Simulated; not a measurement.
# Tl2Ni2O10P2, PBE: a self-consistent calculation at fixed positions

Program: an electronic-structure code (development build), plane waves with its own PAW datasets. The cell is a known structure type with other elements put in, at an estimated volume. It was generated, and needn't be a real material.

## Input

Lengths are in Å, energies in eV and positions fractional. Keys for the starting density, mixing and convergence are left out.

```yaml
crystal:
  lattice:
    - [3.731987, 5.366372, 0.0]
    - [-3.54008, 5.366372, 0.0]
    - [-1.790672, -0.52844, 4.702536]
  atoms:
    - { symbol: Tl, position: [0.9552, 0.275, 0.8972] }
    - { symbol: Tl, position: [0.0448, 0.725, 0.1028] }
    - { symbol: Ni, position: [0.725, 0.1388, 0.323] }
    - { symbol: Ni, position: [0.275, 0.8612, 0.677] }
    - { symbol: O, position: [0.926, 0.003, 0.7331] }
    - { symbol: O, position: [0.074, 0.997, 0.2669] }
    - { symbol: P, position: [0.3761, 0.3219, 0.6492] }
    - { symbol: P, position: [0.6239, 0.6781, 0.3508] }
    - { symbol: O, position: [0.236, 0.555, 0.614] }
    - { symbol: O, position: [0.764, 0.445, 0.386] }
    - { symbol: O, position: [0.2954, 0.1625, 0.757] }
    - { symbol: O, position: [0.7046, 0.8375, 0.243] }
    - { symbol: O, position: [0.458, 0.25, 0.399] }
    - { symbol: O, position: [0.542, 0.75, 0.601] }
    - { symbol: O, position: [0.5919, 0.2893, 0.9002] }
    - { symbol: O, position: [0.4081, 0.7107, 0.0998] }
kpoints:
  mp_grid: { grid: [3, 3, 4], shift: [0.0, 0.5, 0.5] }
magnetization:
  spin_polarized: false
scf:
  occupations: { method: fermi_dirac }
  lower_state_search: "off"
hamiltonian:
  pseudopotentials: { kind: paw }
  xc: pbe
basis:
  ecutwfc: 420
```

## Result

- Free energy: -41744.4984 eV per cell, -2609.0312 eV per atom (its zero depends on the PAW datasets)
- Energy extrapolated to zero smearing: -41744.3366 eV per cell
- Valence electrons: 132
- k-points at the start of the run: 18
- Spin: not polarised

Electrons near each atom are the smooth valence density's integral over a sphere (radii in Å: Tl 1.40, Ni 1.38, O 0.95, P 1.39). The spheres may overlap, only waves up to 11 Å⁻¹ are summed, and the values aren't ionic charges.

| Atom | Electrons |
|---|---|
| Tl 1 | 11.37 |
| Tl 2 | 11.37 |
| Ni 3 | 17.95 |
| Ni 4 | 17.95 |
| O 5 | 5.63 |
| O 6 | 5.63 |
| P 7 | 11.16 |
| P 8 | 11.16 |
| O 9 | 6.05 |
| O 10 | 6.05 |
| O 11 | 5.99 |
| O 12 | 5.99 |
| O 13 | 5.90 |
| O 14 | 5.90 |
| O 15 | 5.91 |
| O 16 | 5.91 |

Long-wave Fourier components of the smooth valence density, as its integral over the cell times exp(-iG·r), in electrons:

| h k l | d, Å | Re | Im |
|---|---|---|---|
| 0 1 0 | 5.794 | 18.3 | 0.00 |
| 1 0 0 | 5.675 | -2.30 | 0.00 |
| 1 1 0 | 5.333 | 28.7 | 0.00 |
| 0 0 1 | 4.702 | -10.6 | 0.00 |
| 1 0 -1 | 4.487 | -16.6 | 0.00 |
| 0 1 1 | 4.177 | -4.96 | 0.00 |
| 1 1 -1 | 3.740 | -21.2 | 0.00 |
| 1 -1 0 | 3.400 | -16.9 | 0.00 |
| 1 -1 -1 | 3.382 | -1.36 | 0.00 |
| 1 1 1 | 3.347 | 17.7 | 0.00 |
| 0 1 -1 | 3.284 | -3.35 | 0.00 |
| 1 2 0 | 3.181 | 26.1 | 0.00 |
| 2 1 0 | 3.121 | -4.16 | 0.00 |
| 1 0 1 | 3.118 | 43.6 | 0.00 |

This state isn't known to be the ground state.
